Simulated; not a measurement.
# CrRb2F6, a composed functional: a self-consistent calculation at fixed positions

Program: an electronic-structure code (development build), plane waves with its own PAW datasets. The cell is strained, with displaced atoms. It was generated, and needn't be a real material.

## Input

Lengths are in Å, energies in eV and positions fractional. Keys for the starting density, mixing and convergence are left out.

```yaml
crystal:
  lattice:
    - [0.023876, 4.299656, 4.318188]
    - [4.013523, 0.009294, 4.33277]
    - [4.085053, 4.385768, -0.062235]
  atoms:
    - { symbol: Cr, position: [0.052677, 0.994825, 0.021352] }
    - { symbol: Rb, position: [0.23509, 0.24377, 0.259476] }
    - { symbol: Rb, position: [0.75774, 0.73832, 0.739803] }
    - { symbol: F, position: [0.807197, 0.192728, 0.184673] }
    - { symbol: F, position: [0.222043, 0.80317, 0.194078] }
    - { symbol: F, position: [0.226474, 0.787884, 0.783896] }
    - { symbol: F, position: [0.770739, 0.19617, 0.821128] }
    - { symbol: F, position: [0.225765, 0.196136, 0.787544] }
    - { symbol: F, position: [0.806984, 0.801694, 0.208146] }
kpoints:
  mp_grid: { grid: [4, 4, 4], shift: [0.0, 0.5, 0.0] }
magnetization:
  spin_polarized: false
scf:
  occupations: { method: gaussian, width: 0.1304 }
  lower_state_search: "off"
hamiltonian:
  pseudopotentials: { kind: paw }
  xc: { exchange: r2scan, correlation: pbe }
basis:
  ecutwfc: 500
```

## Result

- Free energy: -14799.8871 eV per cell, -1644.4319 eV per atom (its zero depends on the PAW datasets)
- Energy extrapolated to zero smearing: -14799.8172 eV per cell
- Valence electrons: 74
- k-points at the start of the run: 32
- Spin: not polarised

Electrons near each atom are the smooth valence density's integral over a sphere (radii in Å: Cr 1.40, Rb 1.40, F 0.96). The spheres may overlap, only waves up to 11 Å⁻¹ are summed, and the values aren't ionic charges.

| Atom | Electrons |
|---|---|
| Cr 1 | 18.50 |
| Rb 2 | 7.47 |
| Rb 3 | 7.47 |
| F 4 | 7.02 |
| F 5 | 7.06 |
| F 6 | 6.77 |
| F 7 | 6.74 |
| F 8 | 6.87 |
| F 9 | 6.77 |

Long-wave Fourier components of the smooth valence density, as the integral over the cell of the density times exp(-iG·r), in electrons:

| h k l | d, Å | Re | Im |
|---|---|---|---|
| 0 0 1 | 4.976 | 22.8 | -1.05 |
| 1 1 1 | 4.883 | 22.1 | -4.46 |
| 0 1 0 | 4.861 | 23.5 | 0.62 |
| 1 0 0 | 4.845 | 20.1 | -4.09 |
| 1 1 0 | 4.356 | 13.1 | -3.35 |
| 1 0 1 | 4.337 | 12.5 | -6.14 |
| 0 1 1 | 4.036 | 14.2 | -3.66 |
| 0 1 -1 | 3.100 | 11.3 | 1.21 |
| 2 1 1 | 3.047 | 6.68 | -4.36 |
| 1 1 2 | 2.989 | 9.46 | -5.63 |
| 1 0 -1 | 2.977 | 9.15 | 2.16 |
| 1 2 1 | 2.945 | 10.1 | -2.91 |
| 1 -1 0 | 2.922 | 8.62 | -3.37 |
| 1 1 -1 | 2.633 | 9.75 | -0.58 |

This state isn't known to be the ground state. Spin polarisation was switched off, and a magnetic state may lie much lower.
